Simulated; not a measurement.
# Si2Rh2Y, PBE +U with spin-orbit coupling: a self-consistent calculation at fixed positions

Program: an electronic-structure code (development build), plane waves with its own PAW datasets. The cell is a known structure type with other elements put in, at an estimated volume. It was generated, and needn't be a real material.

## Input

Lengths are in Å, energies in eV and positions fractional. Keys for the starting density, mixing and convergence are left out.

```yaml
crystal:
  lattice:
    - [0.0, 4.252527, 0.0]
    - [4.252527, 0.0, 0.0]
    - [2.126263, 2.126263, -4.906959]
  atoms:
    - { symbol: Si, position: [0.378, 0.378, 0.244] }
    - { symbol: Si, position: [0.622, 0.622, 0.756] }
    - { symbol: Rh, position: [0.75, 0.25, 0.5], spin: 1, spin_axis: [0.36946, 0.36946, -0.85264] }
    - { symbol: Rh, position: [0.25, 0.75, 0.5], spin: 1, spin_axis: [0.36946, 0.36946, -0.85264] }
    - { symbol: "Y", position: [0.0, 0.0, 0.0] }
kpoints:
  mp_grid: { grid: [5, 5, 4], shift: [0.5, 0.5, 0.0] }
magnetization:
  noncollinear: true
  spin_orbit: true
scf:
  occupations: { method: fermi_dirac }
hamiltonian:
  pseudopotentials: { kind: paw_fr }
  xc: pbe
  hubbard:
    projectors: all-electron-ortho-atomic
    sites: [{ species: Rh, l: d, u: 1.87, j: 0.84 }]
basis:
  ecutwfc: 420
```

## Result

- Free energy: -17934.3838 eV per cell, -3586.8768 eV per atom (its zero depends on the PAW datasets)
- Energy extrapolated to zero smearing: -17934.3344 eV per cell
- Valence electrons: 53
- k-points at the start of the run: 33
- Spin: spinor wavefunctions, with every site's spin moment under 0.01 μB

Electrons near each atom are the smooth valence density's integral over a sphere (radii in Å: Si 1.40, Rh 1.40, Y 1.40). The spheres may overlap, only waves up to 11 Å⁻¹ are summed, and the values aren't ionic charges.

| Atom | Electrons |
|---|---|
| Si 1 | 3.65 |
| Si 2 | 3.65 |
| Rh 3 | 16.39 |
| Rh 4 | 16.39 |
| Y 5 | 8.75 |

Eigenvalues of the Hubbard occupation matrices (spin and orbital together):

- Rh 3 4d: 0.76 0.77 0.84 0.84 0.85 0.85 0.87 0.87 0.89 0.89
- Rh 4 4d: 0.76 0.77 0.84 0.84 0.85 0.85 0.87 0.87 0.89 0.89

Long-wave Fourier components of the smooth valence density, as its integral over the cell times exp(-iG·r), in electrons:

| h k l | d, Å | Re | Im |
|---|---|---|---|
| 0 0 1 | 4.907 | -20.2 | 0.00 |
| 0 1 0 | 3.902 | 4.01 | 0.00 |
| 1 0 0 | 3.902 | 4.01 | 0.00 |
| 0 1 1 | 3.902 | 4.01 | 0.00 |
| 1 0 1 | 3.902 | 4.01 | 0.00 |
| 1 -1 0 | 3.007 | -14.2 | 0.00 |
| 1 1 1 | 3.007 | -14.2 | 0.00 |
| 0 1 -1 | 2.593 | 5.13 | 0.00 |
| 1 0 -1 | 2.593 | 5.13 | 0.00 |
| 0 1 2 | 2.593 | 5.12 | 0.00 |
| 1 0 2 | 2.593 | 5.12 | 0.00 |
| 1 1 0 | 2.564 | 22.7 | 0.00 |
| 1 -1 1 | 2.564 | 22.7 | 0.00 |
| 1 -1 -1 | 2.564 | 22.7 | 0.00 |

This state isn't known to be the ground state.
